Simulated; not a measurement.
# In2Ce4Ga4, r2SCAN: a self-consistent calculation at fixed positions

Program: an electronic-structure code (development build), plane waves with its own PAW datasets. The cell is a known structure type with other elements put in, at an estimated volume. It was generated, and needn't be a real material.

## Input

Lengths are in Å, energies in eV and positions fractional. Keys for the starting density, mixing and convergence are left out.

```yaml
crystal:
  lattice:
    - [7.68849, 0.0, 0.0]
    - [0.0, 7.68849, 0.0]
    - [0.0, 0.0, 4.453692]
  atoms:
    - { symbol: In, position: [0.0, 0.0, 0.0] }
    - { symbol: In, position: [0.5, 0.5, 0.0] }
    - { symbol: Ce, position: [0.17965, 0.67965, 0.5] }
    - { symbol: Ce, position: [0.32035, 0.17965, 0.5] }
    - { symbol: Ce, position: [0.82035, 0.32035, 0.5] }
    - { symbol: Ce, position: [0.67965, 0.82035, 0.5] }
    - { symbol: Ga, position: [0.38192, 0.88192, 0.0] }
    - { symbol: Ga, position: [0.11808, 0.38192, 0.0] }
    - { symbol: Ga, position: [0.61808, 0.11808, 0.0] }
    - { symbol: Ga, position: [0.88192, 0.61808, 0.0] }
kpoints:
  mp_grid: { grid: [3, 3, 4], shift: [0.0, 0.0, 0.0] }
magnetization:
  spin_polarized: false
scf:
  occupations: { method: fermi_dirac }
  lower_state_search: standard
hamiltonian:
  pseudopotentials: { kind: paw }
  xc: r2scan
basis:
  ecutwfc: 500
```

## Result

- Free energy: -52749.1886 eV per cell, -5274.9189 eV per atom (its zero depends on the PAW datasets)
- Energy extrapolated to zero smearing: -52748.7926 eV per cell
- Valence electrons: 126
- k-points at the start of the run: 9
- Spin: not polarised

Electrons near each atom are the smooth valence density's integral over a sphere (radii in Å: In 1.40, Ce 1.40, Ga 1.40). The spheres may overlap, only waves up to 11 Å⁻¹ are summed, and the values aren't ionic charges.

| Atom | Electrons |
|---|---|
| In 1 | 11.43 |
| In 2 | 11.43 |
| Ce 3 | 9.25 |
| Ce 4 | 9.25 |
| Ce 5 | 9.25 |
| Ce 6 | 9.25 |
| Ga 7 | 12.10 |
| Ga 8 | 12.10 |
| Ga 9 | 12.10 |
| Ga 10 | 12.10 |

Long-wave Fourier components of the smooth valence density, as its integral over the cell times exp(-iG·r), in electrons:

| h k l | d, Å | Re | Im |
|---|---|---|---|
| 1 1 0 | 5.437 | -9.77 | 0.00 |
| 1 -1 0 | 5.437 | -9.77 | 0.00 |
| 0 0 1 | 4.454 | 33.4 | 0.00 |
| 0 2 0 | 3.844 | 5.73 | 0.00 |
| 2 0 0 | 3.844 | 5.73 | 0.00 |
| 1 1 1 | 3.445 | -0.20 | 0.00 |
| 1 1 -1 | 3.445 | -0.20 | 0.00 |
| 1 -1 1 | 3.445 | -0.20 | 0.00 |
| 1 -1 -1 | 3.445 | -0.20 | 0.00 |
| 1 2 0 | 3.438 | 11.1 | 0.00 |
| 1 -2 0 | 3.438 | -11.1 | 0.00 |
| 2 1 0 | 3.438 | -11.1 | 0.00 |
| 2 -1 0 | 3.438 | 11.1 | 0.00 |
| 0 2 1 | 2.910 | 28.5 | 0.00 |

This state isn't known to be the ground state.
